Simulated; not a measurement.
# BPr, r2SCAN: a self-consistent calculation at fixed positions

Program: an electronic-structure code (development build), plane waves with its own PAW datasets. The cell is a known structure type with other elements put in, at an estimated volume. It was generated, and needn't be a real material.

## Input

Lengths are in Å, energies in eV and positions fractional. Keys for the starting density, mixing and convergence are left out.

```yaml
crystal:
  lattice:
    - [0.0, 2.6232632, 2.6232632]
    - [2.6232632, 0.0, 2.6232632]
    - [2.6232632, 2.6232632, 0.0]
  atoms:
    - { symbol: B, position: [0.5, 0.5, 0.5] }
    - { symbol: Pr, position: [0.0, 0.0, 0.0] }
kpoints:
  mp_grid: { grid: [6, 6, 6], shift: [0.0, 0.0, 0.0] }
magnetization:
  spin_polarized: false
scf:
  occupations: { method: fermi_dirac }
  lower_state_search: "off"
hamiltonian:
  pseudopotentials: { kind: paw }
  xc: r2scan
basis:
  ecutwfc: 500
```

## Result

- Free energy: -7103.5327 eV per cell, -3551.7664 eV per atom (its zero depends on the PAW datasets)
- Energy extrapolated to zero smearing: -7103.4325 eV per cell
- Valence electrons: 16
- k-points at the start of the run: 16
- Spin: not polarised

Electrons near each atom are the smooth valence density's integral over a sphere (radii in Å: B 1.15, Pr 1.40). The spheres may overlap, only waves up to 11 Å⁻¹ are summed, and the values aren't ionic charges.

| Atom | Electrons |
|---|---|
| B 1 | 2.70 |
| Pr 2 | 10.55 |

Long-wave Fourier components of the smooth valence density, as its integral over the cell times exp(-iG·r), in electrons:

| h k l | d, Å | Re | Im |
|---|---|---|---|
| 0 0 1 | 3.029 | 4.14 | 0.00 |
| 0 1 0 | 3.029 | 4.14 | 0.00 |
| 1 0 0 | 3.029 | 4.14 | 0.00 |
| 1 1 1 | 3.029 | 4.14 | 0.00 |
| 0 1 1 | 2.623 | 5.56 | 0.00 |
| 1 0 1 | 2.623 | 5.56 | 0.00 |
| 1 1 0 | 2.623 | 5.56 | 0.00 |
| 0 1 -1 | 1.855 | 2.03 | 0.00 |
| 1 0 -1 | 1.855 | 2.03 | 0.00 |
| 1 2 1 | 1.855 | 2.03 | 0.00 |
| 1 -1 0 | 1.855 | 2.03 | 0.00 |
| 2 1 1 | 1.855 | 2.03 | 0.00 |
| 1 1 2 | 1.855 | 2.03 | 0.00 |
| 1 2 0 | 1.582 | 0.70 | 0.00 |

This state isn't known to be the ground state.
